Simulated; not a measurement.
# Sr2In4As4, a composed functional: a self-consistent calculation at fixed positions

Program: an electronic-structure code (development build), plane waves with its own PAW datasets. The cell is a slab in vacuum. It was generated, and needn't be a real material.

## Input

Lengths are in Å, energies in eV and positions fractional. Keys for the starting density, mixing and convergence are left out.

```yaml
crystal:
  lattice:
    - [18.21585, 0.0, 0.0]
    - [-0.033972, -4.116979, 0.0]
    - [0.0, 0.0, 19.6746854]
  atoms:
    - { symbol: Sr, position: [0.494738, 0.215906, 0.49316519] }
    - { symbol: Sr, position: [0.008712, 0.328395, 0.5040724] }
    - { symbol: In, position: [0.323778, 0.677039, 0.43202724] }
    - { symbol: In, position: [0.834335, 0.78574, 0.55147672] }
    - { symbol: In, position: [0.171096, 0.774818, 0.44609297] }
    - { symbol: In, position: [0.674126, 0.746119, 0.56451015] }
    - { symbol: As, position: [0.397853, 0.716745, 0.56797276] }
    - { symbol: As, position: [0.875882, 0.721899, 0.43852435] }
    - { symbol: As, position: [0.122149, 0.722388, 0.5595895] }
    - { symbol: As, position: [0.620247, 0.740677, 0.43417267] }
kpoints:
  mp_grid: { grid: [1, 5, 1], shift: [0.5, 0.5, 0.0] }
magnetization:
  spin_polarized: false
scf:
  occupations: { method: methfessel_paxton, width: 0.061 }
  lower_state_search: "off"
hamiltonian:
  pseudopotentials: { kind: paw }
  xc: { exchange: pbe, correlation: lda }
efield:
  axis: 3
  dipole_correction: true
  amplitude: -0.222
basis:
  ecutwfc: 420
```

## Result

- Free energy: -49360.1926 eV per cell, -4936.0193 eV per atom (its zero depends on the PAW datasets)
- Energy extrapolated to zero smearing: -49360.1904 eV per cell
- Valence electrons: 132
- k-points at the start of the run: 3
- Spin: not polarised

Electrons near each atom are the smooth valence density's integral over a sphere (radii in Å: Sr 1.40, In 1.40, As 1.40). The spheres may overlap, only waves up to 11 Å⁻¹ are summed, and the values aren't ionic charges.

| Atom | Electrons |
|---|---|
| Sr 1 | 8.02 |
| Sr 2 | 8.03 |
| In 3 | 11.33 |
| In 4 | 11.52 |
| In 5 | 11.50 |
| In 6 | 11.34 |
| As 7 | 13.76 |
| As 8 | 13.93 |
| As 9 | 14.01 |
| As 10 | 13.75 |

Long-wave Fourier components of the smooth valence density, as the integral over the cell of the density times exp(-iG·r), in electrons:

| h k l | d, Å | Re | Im |
|---|---|---|---|
| 0 0 1 | 19.675 | -122 | -0.44 |
| 1 0 0 | 18.215 | -0.53 | 0.27 |
| 1 0 1 | 13.366 | -0.90 | -0.27 |
| 1 0 -1 | 13.366 | 0.41 | -0.39 |
| 0 0 2 | 9.837 | 93.5 | 0.76 |
| 2 0 0 | 9.108 | -3.71 | -0.69 |
| 1 0 2 | 8.656 | 3.27 | 0.21 |
| 1 0 -2 | 8.656 | 1.20 | 0.71 |
| 2 0 1 | 8.265 | 2.69 | 2.67 |
| 2 0 -1 | 8.265 | 1.93 | -1.03 |
| 2 0 2 | 6.683 | 0.84 | -4.33 |
| 2 0 -2 | 6.683 | 2.06 | 2.08 |
| 0 0 3 | 6.558 | -55.3 | -0.84 |
| 1 0 3 | 6.170 | -5.72 | 0.06 |

This state isn't known to be the ground state.
